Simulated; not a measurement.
# Co16Sc16, a composed functional: a self-consistent calculation at fixed positions

Program: an electronic-structure code (development build), plane waves with its own PAW datasets. The cell is strained, with displaced atoms. It was generated, and needn't be a real material.

## Input

Lengths are in Å, energies in eV and positions fractional. Keys for the starting density, mixing and convergence are left out.

```yaml
crystal:
  lattice:
    - [0.002871, 0.002484, -6.43391]
    - [0.002863, 6.442021, -0.002484]
    - [12.863593, 0.005725, -0.005742]
  atoms:
    - { symbol: Co, position: [0.023672, 0.003497, 0.997391] }
    - { symbol: Co, position: [0.001662, 0.486988, 0.989427] }
    - { symbol: Co, position: [0.969964, 0.98816, 0.245339] }
    - { symbol: Co, position: [0.005053, 0.445176, 0.258031] }
    - { symbol: Co, position: [0.969071, 0.003372, 0.52893] }
    - { symbol: Co, position: [0.515714, 0.993498, 0.510721] }
    - { symbol: Co, position: [0.004755, 0.513528, 0.508271] }
    - { symbol: Co, position: [0.471484, 0.481046, 0.501409] }
    - { symbol: Co, position: [0.998554, 0.993286, 0.74068] }
    - { symbol: Co, position: [0.470969, 0.041847, 0.760944] }
    - { symbol: Co, position: [0.988263, 0.523214, 0.741503] }
    - { symbol: Co, position: [0.513137, 0.524162, 0.767092] }
    - { symbol: Co, position: [0.484701, 0.9848, 0.988415] }
    - { symbol: Co, position: [0.529005, 0.49861, 0.005494] }
    - { symbol: Co, position: [0.54531, 0.006606, 0.228619] }
    - { symbol: Co, position: [0.524627, 0.511064, 0.260949] }
    - { symbol: Sc, position: [0.764251, 0.30104, 0.376663] }
    - { symbol: Sc, position: [0.79766, 0.742703, 0.376198] }
    - { symbol: Sc, position: [0.736877, 0.300166, 0.6142] }
    - { symbol: Sc, position: [0.746742, 0.746569, 0.614417] }
    - { symbol: Sc, position: [0.75345, 0.215179, 0.892849] }
    - { symbol: Sc, position: [0.254886, 0.274509, 0.880485] }
    - { symbol: Sc, position: [0.742994, 0.768136, 0.872144] }
    - { symbol: Sc, position: [0.253836, 0.769989, 0.878546] }
    - { symbol: Sc, position: [0.759229, 0.259124, 0.129954] }
    - { symbol: Sc, position: [0.253936, 0.272119, 0.124232] }
    - { symbol: Sc, position: [0.737496, 0.72706, 0.102847] }
    - { symbol: Sc, position: [0.245916, 0.751124, 0.117124] }
    - { symbol: Sc, position: [0.26518, 0.229595, 0.361474] }
    - { symbol: Sc, position: [0.265435, 0.774469, 0.376382] }
    - { symbol: Sc, position: [0.24615, 0.267243, 0.647052] }
    - { symbol: Sc, position: [0.25156, 0.730188, 0.633883] }
kpoints:
  mp_grid: { grid: [3, 3, 2], shift: [0.5, 0.5, 0.0] }
magnetization:
  spin_polarized: false
scf:
  occupations: { method: fermi_dirac, width: 0.0825 }
  lower_state_search: "off"
hamiltonian:
  pseudopotentials: { kind: paw }
  xc: { exchange: { b88: 0.29, rpw86: 0.71 }, correlation: vwn5 }
basis:
  ecutwfc: 420
```

## Result

- Free energy: -117613.6492 eV per cell, -3675.4265 eV per atom (its zero depends on the PAW datasets)
- Energy extrapolated to zero smearing: -117613.4261 eV per cell
- Valence electrons: 448
- k-points at the start of the run: 10
- Spin: not polarised

Electrons near each atom are the smooth valence density's integral over a sphere (radii in Å: Co 1.39, Sc 1.40). The spheres may overlap, only waves up to 11 Å⁻¹ are summed, and the values aren't ionic charges.

| Atom | Electrons |
|---|---|
| Co 1 | 16.65 |
| Co 2 | 16.63 |
| Co 3 | 16.55 |
| Co 4 | 16.73 |
| Co 5 | 16.55 |
| Co 6 | 16.48 |
| Co 7 | 16.67 |
| Co 8 | 16.61 |
| Co 9 | 16.53 |
| Co 10 | 16.60 |
| Co 11 | 16.61 |
| Co 12 | 16.61 |
| Co 13 | 16.70 |
| Co 14 | 16.71 |
| Co 15 | 16.55 |
| Co 16 | 16.60 |
| Sc 17 | 9.83 |
| Sc 18 | 9.70 |
| Sc 19 | 9.77 |
| Sc 20 | 9.84 |
| Sc 21 | 9.73 |
| Sc 22 | 9.76 |
| Sc 23 | 9.72 |
| Sc 24 | 9.76 |
| Sc 25 | 9.82 |
| Sc 26 | 9.63 |
| Sc 27 | 9.73 |
| Sc 28 | 9.60 |
| Sc 29 | 9.61 |
| Sc 30 | 9.55 |
| Sc 31 | 9.73 |
| Sc 32 | 9.70 |

Long-wave Fourier components of the smooth valence density, as its integral over the cell times exp(-iG·r), in electrons:

| h k l | d, Å | Re | Im |
|---|---|---|---|
| 0 0 1 | 12.864 | 5.26 | 7.27 |
| 0 1 0 | 6.442 | -5.59 | -1.89 |
| 1 0 0 | 6.434 | 1.07 | 8.89 |
| 0 0 2 | 6.432 | 3.59 | -4.64 |
| 0 1 1 | 5.762 | 0.26 | 2.20 |
| 0 1 -1 | 5.758 | 15.5 | -4.85 |
| 1 0 1 | 5.756 | 3.53 | -3.51 |
| 1 0 -1 | 5.752 | -17.0 | -4.69 |
| 1 1 0 | 4.554 | -1.40 | -2.21 |
| 0 1 2 | 4.554 | -1.53 | 1.92 |
| 1 0 2 | 4.551 | 0.70 | -7.21 |
| 1 -1 0 | 4.551 | 2.81 | -2.18 |
| 0 1 -2 | 4.550 | -1.68 | 10.2 |
| 1 0 -2 | 4.547 | -5.61 | 7.57 |

This state isn't known to be the ground state.
